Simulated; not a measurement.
# NiO2H2, Hartree-Fock: a self-consistent calculation at fixed positions

Program: an electronic-structure code (development build), plane waves with its own PAW datasets. The cell is strained, with displaced atoms. It was generated, and needn't be a real material.

## Input

Lengths are in Å, energies in eV and positions fractional. Keys for the starting density, mixing and convergence are left out.

```yaml
crystal:
  lattice:
    - [3.06655, -0.013777, -0.007729]
    - [-1.545206, 2.748175, -0.014655]
    - [-0.011386, -0.031502, 4.599256]
  atoms:
    - { symbol: Ni, position: [0.030803, 0.00243, 0.003641], spin: 2.0 }
    - { symbol: O, position: [0.362547, 0.664172, 0.204217], spin: 0.0 }
    - { symbol: O, position: [0.647885, 0.310765, 0.787445], spin: 0.0 }
    - { symbol: H, position: [0.351295, 0.658456, 0.45759], spin: 0.0 }
    - { symbol: H, position: [0.673678, 0.338909, 0.557857], spin: 0.0 }
kpoints:
  mp_grid: { grid: [7, 7, 4], shift: [0, 0, 0] }
magnetization:
  spin_polarized: true
scf:
  occupations: { method: fermi_dirac }
hamiltonian:
  pseudopotentials: { kind: paw }
  xc: hf
basis:
  ecutwfc: 420
```

## Result

- Free energy: -6953.0256 eV per cell, -1390.6051 eV per atom (its zero depends on the PAW datasets)
- Energy extrapolated to zero smearing: -6953.0256 eV per cell
- Valence electrons: 32
- k-points at the start of the run: 99
- Spin: collinear
- Total spin moment of the cell: about 2.0 μB

Electrons near each atom are the smooth valence density's integral over a sphere (radii in Å: Ni 1.38, O 0.95, H 0.66). The spheres may overlap, only waves up to 11 Å⁻¹ are summed, and the values aren't ionic charges. The spin moments are the program's own, from other spheres that don't overlap.

| Atom | Electrons | Spin moment, μB |
|---|---|---|
| Ni 1 | 17.72 | 1.85 |
| O 2 | 5.88 | 0.05 |
| O 3 | 5.95 | 0.04 |
| H 4 | 0.69 | 0.00 |
| H 5 | 0.86 | 0.00 |

Long-wave Fourier components of the smooth valence density, as its integral over the cell times exp(-iG·r), in electrons:

| h k l | d, Å | Re | Im |
|---|---|---|---|
| 0 0 1 | 4.599 | 17.0 | -0.21 |
| 0 1 0 | 2.741 | 8.62 | -0.53 |
| 1 -1 0 | 2.686 | 8.64 | -1.86 |
| 1 0 0 | 2.666 | 6.78 | -2.22 |
| 0 1 -1 | 2.369 | 4.66 | -0.27 |
| 0 1 1 | 2.341 | 18.0 | 0.12 |
| 1 -1 1 | 2.322 | 17.7 | -2.91 |
| 1 0 -1 | 2.318 | 16.6 | -2.26 |
| 1 -1 -1 | 2.317 | 4.48 | -0.81 |
| 0 0 2 | 2.299 | 5.75 | -0.93 |
| 1 0 1 | 2.296 | 4.89 | -2.51 |
| 0 1 -2 | 1.774 | 9.31 | 0.30 |
| 1 0 -2 | 1.751 | 13.4 | -1.79 |
| 0 1 2 | 1.750 | 13.0 | 0.01 |

This state isn't known to be the ground state.
